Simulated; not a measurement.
# Sr2H2K2, r2SCAN: a self-consistent calculation at fixed positions

Program: an electronic-structure code (development build), plane waves with its own PAW datasets. The cell is a known structure type with other elements put in, then strained and with its atoms displaced. It was generated, and needn't be a real material.

## Input

Lengths are in Å, energies in eV and positions fractional. Keys for the starting density, mixing and convergence are left out.

```yaml
crystal:
  lattice:
    - [4.37572, -0.001541, -0.123134]
    - [-0.001541, 4.355701, -0.047627]
    - [-0.211013, -0.081617, 7.558679]
  atoms:
    - { symbol: Sr, position: [0.987644, 0.49109, 0.165332] }
    - { symbol: Sr, position: [0.512372, 0.963098, 0.828375] }
    - { symbol: H, position: [0.007804, 0.997063, 0.009841] }
    - { symbol: H, position: [0.514093, 0.503682, 0.022319] }
    - { symbol: K, position: [0.017812, 0.499028, 0.670046] }
    - { symbol: K, position: [0.509057, 0.99152, 0.312979] }
kpoints:
  mp_grid: { grid: [4, 4, 3], shift: [0.5, 0.0, 0.0] }
magnetization:
  spin_polarized: false
scf:
  occupations: { method: gaussian, width: 0.0169 }
  lower_state_search: "off"
hamiltonian:
  pseudopotentials: { kind: paw }
  xc: r2scan
basis:
  ecutwfc: 500
```

## Result

- Free energy: -10225.3448 eV per cell, -1704.2241 eV per atom (its zero depends on the PAW datasets)
- Energy extrapolated to zero smearing: -10225.3447 eV per cell
- Valence electrons: 40
- k-points at the start of the run: 24
- Spin: not polarised

Electrons near each atom are the smooth valence density's integral over a sphere (radii in Å: Sr 1.40, H 0.66, K 1.40). The spheres may overlap, only waves up to 11 Å⁻¹ are summed, and the values aren't ionic charges.

| Atom | Electrons |
|---|---|
| Sr 1 | 8.12 |
| Sr 2 | 8.09 |
| H 3 | 0.64 |
| H 4 | 0.64 |
| K 5 | 7.94 |
| K 6 | 7.94 |

Long-wave Fourier components of the smooth valence density, as its integral over the cell times exp(-iG·r), in electrons:

| h k l | d, Å | Re | Im |
|---|---|---|---|
| 0 0 1 | 7.548 | 3.31 | -0.40 |
| 1 0 0 | 4.371 | -0.01 | 0.71 |
| 0 1 0 | 4.355 | -0.20 | 1.47 |
| 1 0 -1 | 3.878 | -1.22 | 0.15 |
| 0 1 -1 | 3.808 | 1.39 | 1.11 |
| 0 0 2 | 3.774 | -11.4 | -1.37 |
| 0 1 1 | 3.737 | -0.79 | -0.35 |
| 1 0 1 | 3.694 | 0.51 | 1.36 |
| 1 -1 0 | 3.087 | -17.7 | 2.40 |
| 1 1 0 | 3.082 | -17.9 | -0.95 |
| 1 0 -2 | 2.939 | 1.79 | 14.9 |
| 1 1 -1 | 2.910 | 1.64 | -1.05 |
| 0 1 -2 | 2.883 | 0.25 | -15.6 |
| 1 -1 -1 | 2.882 | 2.62 | -0.15 |

This state isn't known to be the ground state.
